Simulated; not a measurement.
# BiKO6Li6, r2SCAN: a self-consistent calculation at fixed positions

Program: an electronic-structure code (development build), plane waves with its own PAW datasets. The cell is strained, with displaced atoms. It was generated, and needn't be a real material.

## Input

Lengths are in Å, energies in eV and positions fractional. Keys for the starting density, mixing and convergence are left out.

```yaml
crystal:
  lattice:
    - [4.25773, 2.495773, 2.418352]
    - [-4.294752, 2.50859, 2.469619]
    - [-0.007411, -5.02112, 2.46073]
  atoms:
    - { symbol: Bi, position: [0.995026, 0.994156, 0.996316] }
    - { symbol: K, position: [0.49557, 0.488882, 0.49549] }
    - { symbol: O, position: [0.273575, 0.911032, 0.284278] }
    - { symbol: O, position: [0.278994, 0.279394, 0.906261] }
    - { symbol: O, position: [0.905757, 0.28269, 0.282726] }
    - { symbol: O, position: [0.71429, 0.095337, 0.720637] }
    - { symbol: O, position: [0.089769, 0.718424, 0.708215] }
    - { symbol: O, position: [0.714348, 0.69739, 0.077979] }
    - { symbol: Li, position: [0.663754, 0.359022, 0.999632] }
    - { symbol: Li, position: [0.99672, 0.649705, 0.338345] }
    - { symbol: Li, position: [0.340305, 0.005361, 0.65816] }
    - { symbol: Li, position: [0.341231, 0.652072, 0.994637] }
    - { symbol: Li, position: [0.993528, 0.353009, 0.641631] }
    - { symbol: Li, position: [0.648509, 0.992767, 0.349292] }
kpoints:
  mp_grid: { grid: [4, 4, 4], shift: [0.0, 0.5, 0.5] }
magnetization:
  spin_polarized: false
scf:
  occupations: { method: fermi_dirac }
  lower_state_search: "off"
hamiltonian:
  pseudopotentials: { kind: paw }
  xc: r2scan
basis:
  ecutwfc: 500
```

## Result

- Free energy: -18605.5627 eV per cell, -1328.9688 eV per atom (its zero depends on the PAW datasets)
- Energy extrapolated to zero smearing: -18605.5627 eV per cell
- Valence electrons: 78
- k-points at the start of the run: 32
- Spin: not polarised

Electrons near each atom are the smooth valence density's integral over a sphere (radii in Å: Bi 1.40, K 1.40, O 0.95, Li 1.40). The spheres may overlap, only waves up to 11 Å⁻¹ are summed, and the values aren't ionic charges.

| Atom | Electrons |
|---|---|
| Bi 1 | 12.82 |
| K 2 | 7.85 |
| O 3 | 5.68 |
| O 4 | 5.67 |
| O 5 | 5.68 |
| O 6 | 5.68 |
| O 7 | 5.68 |
| O 8 | 5.69 |
| Li 9 | 3.97 |
| Li 10 | 3.74 |
| Li 11 | 3.71 |
| Li 12 | 3.57 |
| Li 13 | 3.69 |
| Li 14 | 3.46 |

Long-wave Fourier components of the smooth valence density, as the integral over the cell of the density times exp(-iG·r), in electrons:

| h k l | d, Å | Re | Im |
|---|---|---|---|
| 0 0 1 | 5.269 | 8.63 | 0.49 |
| 0 1 0 | 5.251 | 7.82 | -0.34 |
| 1 0 0 | 5.190 | 9.08 | 0.25 |
| 0 1 -1 | 4.332 | 5.63 | 0.06 |
| 1 0 -1 | 4.321 | 5.86 | 1.07 |
| 1 -1 0 | 4.276 | 5.80 | -1.68 |
| 1 1 -1 | 3.342 | 15.4 | -0.39 |
| 1 -1 -1 | 3.331 | 15.8 | -0.26 |
| 0 1 1 | 3.310 | 10.7 | 1.33 |
| 1 -1 1 | 3.310 | 15.2 | 0.19 |
| 1 1 0 | 3.296 | 11.7 | 0.04 |
| 1 0 1 | 3.284 | 10.9 | 0.76 |
| 1 0 -2 | 2.653 | -11.4 | 1.22 |
| 0 1 -2 | 2.650 | -12.5 | -0.20 |

This state isn't known to be the ground state.
